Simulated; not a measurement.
# AgBr, RPBE: a self-consistent calculation at fixed positions

Program: an electronic-structure code (development build), plane waves with its own PAW datasets. The cell is a known structure type with other elements put in, then strained and with its atoms displaced. It was generated, and needn't be a real material.

## Input

Lengths are in Å, energies in eV and positions fractional. Keys for the starting density, mixing and convergence are left out.

```yaml
crystal:
  lattice:
    - [0.028349, 2.788117, 2.604327]
    - [2.798523, -0.072499, 2.705175]
    - [2.716346, 2.806788, 0.009678]
  atoms:
    - { symbol: Ag, position: [0.974567, 0.891567, 0.980668] }
    - { symbol: Br, position: [0.4685, 0.529647, 0.550832] }
kpoints:
  mp_grid: { grid: [6, 6, 6], shift: [0.0, 0.0, 0.0] }
magnetization:
  spin_polarized: false
scf:
  occupations: { method: fermi_dirac }
  lower_state_search: "off"
hamiltonian:
  pseudopotentials: { kind: paw }
  xc: rpbe
basis:
  ecutwfc: 420
```

## Result

- Free energy: -10387.0311 eV per cell, -5193.5156 eV per atom (its zero depends on the PAW datasets)
- Energy extrapolated to zero smearing: -10387.0308 eV per cell
- Valence electrons: 26
- k-points at the start of the run: 112
- Spin: not polarised

Electrons near each atom are the smooth valence density's integral over a sphere (radii in Å: Ag 1.40, Br 1.40). The spheres may overlap, only waves up to 11 Å⁻¹ are summed, and the values aren't ionic charges.

| Atom | Electrons |
|---|---|
| Ag 1 | 18.38 |
| Br 2 | 6.54 |

Long-wave Fourier components of the smooth valence density, as its integral over the cell times exp(-iG·r), in electrons:

| h k l | d, Å | Re | Im |
|---|---|---|---|
| 0 1 0 | 3.262 | 7.12 | 9.07 |
| 1 1 1 | 3.152 | 4.49 | 11.7 |
| 0 0 1 | 3.133 | 9.99 | 2.57 |
| 1 0 0 | 3.102 | 9.80 | 1.45 |
| 1 0 1 | 2.832 | 14.2 | 3.06 |
| 0 1 1 | 2.741 | 10.3 | 7.41 |
| 1 1 0 | 2.647 | 9.81 | 8.61 |
| 1 -1 0 | 1.988 | 7.93 | -3.91 |
| 0 1 -1 | 1.966 | 7.65 | 4.47 |
| 1 1 2 | 1.952 | 4.33 | 6.84 |
| 1 2 1 | 1.944 | -0.05 | 7.78 |
| 2 1 1 | 1.903 | 3.94 | 7.01 |
| 1 0 -1 | 1.867 | 8.07 | 0.53 |
| 1 -1 1 | 1.724 | 5.96 | -2.65 |

This state isn't known to be the ground state.
